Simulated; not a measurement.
# F2Ba2O2Pd, PBE: a self-consistent calculation at fixed positions

Program: an electronic-structure code (development build), plane waves with its own PAW datasets. The cell is strained, with displaced atoms. It was generated, and needn't be a real material.

## Input

Lengths are in Å, energies in eV and positions fractional. Keys for the starting density, mixing and convergence are left out.

```yaml
crystal:
  lattice:
    - [0.00029, 4.175464, -0.000393]
    - [4.176163, 0.00029, 0.00023]
    - [2.087836, 2.088543, -7.083926]
  atoms:
    - { symbol: F, position: [0.77105, 0.247406, 0.508614] }
    - { symbol: F, position: [0.254079, 0.771818, 0.52303] }
    - { symbol: Ba, position: [0.334053, 0.337445, 0.295972] }
    - { symbol: Ba, position: [0.627735, 0.6494, 0.735013] }
    - { symbol: O, position: [0.51156, 0.022214, 0.977321] }
    - { symbol: O, position: [0.026695, 0.507719, 0.010294] }
    - { symbol: Pd, position: [0.015651, 0.047282, 0.995123] }
kpoints:
  mp_grid: { grid: [5, 5, 3], shift: [0.5, 0.5, 0.5] }
magnetization:
  spin_polarized: false
scf:
  occupations: { method: fermi_dirac }
  lower_state_search: "off"
hamiltonian:
  pseudopotentials: { kind: paw }
  xc: pbe
basis:
  ecutwfc: 420
```

## Result

- Free energy: -21630.3632 eV per cell, -3090.0519 eV per atom (its zero depends on the PAW datasets)
- Energy extrapolated to zero smearing: -21630.3251 eV per cell
- Valence electrons: 64
- k-points at the start of the run: 38
- Spin: not polarised

Electrons near each atom are the smooth valence density's integral over a sphere (radii in Å: F 0.96, Ba 1.40, O 0.95, Pd 1.40). The spheres may overlap, only waves up to 11 Å⁻¹ are summed, and the values aren't ionic charges.

| Atom | Electrons |
|---|---|
| F 1 | 6.73 |
| F 2 | 6.73 |
| Ba 3 | 7.40 |
| Ba 4 | 7.44 |
| O 5 | 5.60 |
| O 6 | 5.61 |
| Pd 7 | 17.39 |

Long-wave Fourier components of the smooth valence density, as the integral over the cell of the density times exp(-iG·r), in electrons:

| h k l | d, Å | Re | Im |
|---|---|---|---|
| 0 0 1 | 7.084 | 11.5 | 2.64 |
| 0 1 0 | 4.006 | 8.20 | -4.81 |
| 0 1 1 | 4.006 | 4.35 | -2.37 |
| 1 0 1 | 4.005 | 6.48 | -2.67 |
| 1 0 0 | 4.005 | 7.99 | -2.61 |
| 0 0 2 | 3.542 | 26.0 | 0.76 |
| 0 1 -1 | 3.129 | 17.6 | -4.26 |
| 1 0 2 | 3.128 | 17.8 | -3.17 |
| 0 1 2 | 3.128 | 19.6 | -2.71 |
| 1 0 -1 | 3.128 | 17.3 | 0.42 |
| 1 1 1 | 2.953 | -2.03 | 0.46 |
| 1 -1 0 | 2.953 | -1.84 | 3.25 |
| 1 1 2 | 2.726 | 11.5 | -5.85 |
| 1 1 0 | 2.726 | 10.2 | -4.11 |

This state isn't known to be the ground state.
